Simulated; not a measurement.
# CrS2Li, r2SCAN: a self-consistent calculation at fixed positions

Program: an electronic-structure code (development build), plane waves with its own PAW datasets. The cell is strained, with displaced atoms. It was generated, and needn't be a real material.

## Input

Lengths are in Å, energies in eV and positions fractional. Keys for the starting density, mixing and convergence are left out.

```yaml
crystal:
  lattice:
    - [1.744231, 3.005459, -0.007577]
    - [-1.677607, 2.966994, -0.010371]
    - [0.004867, -0.01805, 5.88056]
  atoms:
    - { symbol: Cr, position: [0.010948, 0.010606, 0.009591], spin: -0.55 }
    - { symbol: S, position: [0.356534, 0.311666, 0.237302] }
    - { symbol: S, position: [0.671836, 0.661289, 0.782566] }
    - { symbol: Li, position: [0.972483, 0.00214, 0.47872] }
kpoints:
  mp_grid: { grid: [6, 6, 3], shift: [0.0, 0.5, 0.5] }
magnetization:
  spin_polarized: true
scf:
  occupations: { method: fermi_dirac }
  lower_state_search: "off"
hamiltonian:
  pseudopotentials: { kind: paw }
  xc: r2scan
basis:
  ecutwfc: 500
```

## Result

- Free energy: -5404.5140 eV per cell, -1351.1285 eV per atom (its zero depends on the PAW datasets)
- Valence electrons: 29
- Spin: collinear
- Total spin moment of the cell: about -3.0 μB

Electrons near each atom are the smooth valence density's integral over a sphere (radii in Å: Cr 1.40, S 1.32, Li 1.40). The spheres may overlap, only waves up to 11 Å⁻¹ are summed, and the values aren't ionic charges. The spin moments are the program's own, from other spheres that don't overlap.

| Atom | Electrons | Spin moment, μB |
|---|---|---|
| Cr 1 | 13.50 | -2.69 |
| S 2 | 5.56 | 0.02 |
| S 3 | 5.50 | 0.04 |
| Li 4 | 2.91 | 0.00 |

Long-wave Fourier components of the smooth valence density, as the integral over the cell of the density times exp(-iG·r), in electrons:

| h k l | d, Å | Re | Im |
|---|---|---|---|
| 0 0 1 | 5.880 | 11.2 | -1.16 |
| 1 0 0 | 2.998 | 8.22 | -0.06 |
| 1 1 0 | 2.986 | 8.42 | -0.94 |
| 0 0 2 | 2.940 | 6.00 | 0.02 |
| 0 1 0 | 2.940 | 8.69 | -0.86 |
| 1 0 -1 | 2.672 | 10.1 | -0.23 |
| 1 0 1 | 2.669 | 3.09 | -1.05 |
| 1 1 -1 | 2.669 | 2.90 | -0.94 |
| 1 1 1 | 2.656 | 10.1 | -2.42 |
| 0 1 -1 | 2.635 | 10.1 | 0.71 |
| 0 1 1 | 2.625 | 2.87 | -1.39 |
| 1 1 -2 | 2.101 | 8.91 | -0.26 |
| 1 0 -2 | 2.101 | 9.99 | 0.28 |
| 1 0 2 | 2.097 | 8.73 | -0.76 |

This state isn't known to be the ground state.
